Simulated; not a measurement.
# Cl8Cs2Au2, a composed functional: a self-consistent calculation at fixed positions

Program: an electronic-structure code (development build), plane waves with its own PAW datasets. The cell is a known structure type with other elements put in, then strained and with its atoms displaced. It was generated, and needn't be a real material.

## Input

Lengths are in Å, energies in eV and positions fractional. Keys for the starting density, mixing and convergence are left out.

```yaml
crystal:
  lattice:
    - [-0.127362, 5.927261, -0.098907]
    - [1.419379, -3.09505, 5.989227]
    - [9.624104, -0.210615, 0.045953]
  atoms:
    - { symbol: Cl, position: [0.357557, 0.049443, 0.142933] }
    - { symbol: Cl, position: [0.802495, 0.980567, 0.341356] }
    - { symbol: Cl, position: [0.668399, 0.952338, 0.852968] }
    - { symbol: Cl, position: [0.255447, 0.049322, 0.639562] }
    - { symbol: Cs, position: [0.735702, 0.478704, 0.75244] }
    - { symbol: Cs, position: [0.2869, 0.501619, 0.237789] }
    - { symbol: Cl, position: [0.167871, 0.369373, 0.921396] }
    - { symbol: Cl, position: [0.315277, 0.619393, 0.562877] }
    - { symbol: Cl, position: [0.841214, 0.621435, 0.074488] }
    - { symbol: Cl, position: [0.720526, 0.372565, 0.442233] }
    - { symbol: Au, position: [0.013285, 0.020374, 0.001496] }
    - { symbol: Au, position: [0.487662, 0.02606, 0.49911] }
kpoints:
  mp_grid: { grid: [4, 3, 2], shift: [0.0, 0.5, 0.0] }
magnetization:
  spin_polarized: false
scf:
  occupations: { method: fermi_dirac, width: 0.0492 }
  lower_state_search: "off"
hamiltonian:
  pseudopotentials: { kind: paw }
  xc: { exchange: { rpbe: 0.35, rpw86: 0.65 }, correlation: lda }
basis:
  ecutwfc: 420
```

## Result

- Free energy: -47025.6512 eV per cell, -3918.8043 eV per atom (its zero depends on the PAW datasets)
- Energy extrapolated to zero smearing: -47025.6512 eV per cell
- Valence electrons: 112
- k-points at the start of the run: 14
- Spin: not polarised

Electrons near each atom are the smooth valence density's integral over a sphere (radii in Å: Cl 1.28, Cs 1.40, Au 1.40). The spheres may overlap, only waves up to 11 Å⁻¹ are summed, and the values aren't ionic charges.

| Atom | Electrons |
|---|---|
| Cl 1 | 6.21 |
| Cl 2 | 6.17 |
| Cl 3 | 6.22 |
| Cl 4 | 6.51 |
| Cs 5 | 6.73 |
| Cs 6 | 6.72 |
| Cl 7 | 6.48 |
| Cl 8 | 6.24 |
| Cl 9 | 6.26 |
| Cl 10 | 6.50 |
| Au 11 | 18.06 |
| Au 12 | 18.26 |

Long-wave Fourier components of the smooth valence density, as its integral over the cell times exp(-iG·r), in electrons:

| h k l | d, Å | Re | Im |
|---|---|---|---|
| 0 0 1 | 9.368 | 0.46 | -0.31 |
| 0 1 0 | 5.931 | 25.4 | -7.09 |
| 0 1 1 | 5.618 | 1.00 | 0.38 |
| 1 -1 0 | 5.370 | -0.03 | -2.69 |
| 1 0 0 | 5.228 | -4.02 | -1.91 |
| 1 -1 -1 | 4.954 | 30.5 | 5.72 |
| 1 0 1 | 4.705 | 31.8 | -0.90 |
| 0 0 2 | 4.684 | 27.4 | -1.34 |
| 0 1 -1 | 4.566 | -0.65 | 2.03 |
| 1 0 -1 | 4.436 | 33.9 | 0.91 |
| 1 -1 1 | 4.411 | 34.0 | 3.29 |
| 0 1 2 | 4.162 | 29.5 | -3.08 |
| 1 -1 -2 | 3.790 | 14.8 | -4.26 |
| 1 0 2 | 3.615 | -12.7 | -0.65 |

This state isn't known to be the ground state.
